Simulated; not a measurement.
# ThNi2, PBE: a self-consistent calculation at fixed positions

Program: an electronic-structure code (development build), plane waves with its own PAW datasets. The cell is strained, with displaced atoms. It was generated, and needn't be a real material.

## Input

Lengths are in Å, energies in eV and positions fractional. Keys for the starting density, mixing and convergence are left out.

```yaml
crystal:
  lattice:
    - [1.982321, 3.555363, -0.018249]
    - [-1.968108, 3.547157, 0.04183]
    - [-0.058232, 0.013196, 3.918466]
  atoms:
    - { symbol: Th, position: [0.012176, 0.004487, 0.015212] }
    - { symbol: Ni, position: [0.33498, 0.306623, 0.490339] }
    - { symbol: Ni, position: [0.653017, 0.692397, 0.50708] }
kpoints:
  mp_grid: { grid: [5, 5, 5], shift: [0.5, 0.5, 0.0] }
magnetization:
  spin_polarized: false
scf:
  occupations: { method: fermi_dirac }
  lower_state_search: "off"
hamiltonian:
  pseudopotentials: { kind: paw }
  xc: pbe
basis:
  ecutwfc: 420
```

## Result

- Free energy: -24914.1971 eV per cell, -8304.7324 eV per atom (its zero depends on the PAW datasets)
- Energy extrapolated to zero smearing: -24914.1465 eV per cell
- Valence electrons: 48
- k-points at the start of the run: 63
- Spin: not polarised

Electrons near each atom are the smooth valence density's integral over a sphere (radii in Å: Th 1.40, Ni 1.38). The spheres may overlap, only waves up to 11 Å⁻¹ are summed, and the values aren't ionic charges.

| Atom | Electrons |
|---|---|
| Th 1 | 8.56 |
| Ni 2 | 17.95 |
| Ni 3 | 17.95 |

Long-wave Fourier components of the smooth valence density, as the integral over the cell of the density times exp(-iG·r), in electrons:

| h k l | d, Å | Re | Im |
|---|---|---|---|
| 0 0 1 | 3.917 | -24.4 | -0.83 |
| 1 1 0 | 3.551 | -12.4 | -1.27 |
| 1 0 0 | 3.458 | -10.8 | -0.98 |
| 0 1 0 | 3.445 | -5.24 | -0.17 |
| 1 1 1 | 2.640 | 19.0 | 0.24 |
| 0 1 1 | 2.626 | 10.4 | -0.26 |
| 1 0 -1 | 2.622 | 17.6 | 0.49 |
| 1 1 -1 | 2.622 | 16.8 | 0.43 |
| 1 0 1 | 2.563 | 14.9 | 0.13 |
| 0 1 -1 | 2.550 | 12.5 | 0.12 |
| 2 1 0 | 2.034 | 22.1 | 1.47 |
| 1 2 0 | 2.027 | 21.3 | 0.75 |
| 1 -1 0 | 1.974 | 21.1 | 0.66 |
| 0 0 2 | 1.958 | 21.2 | 0.17 |

This state isn't known to be the ground state. Spin polarisation was switched off, and a magnetic state may lie much lower.
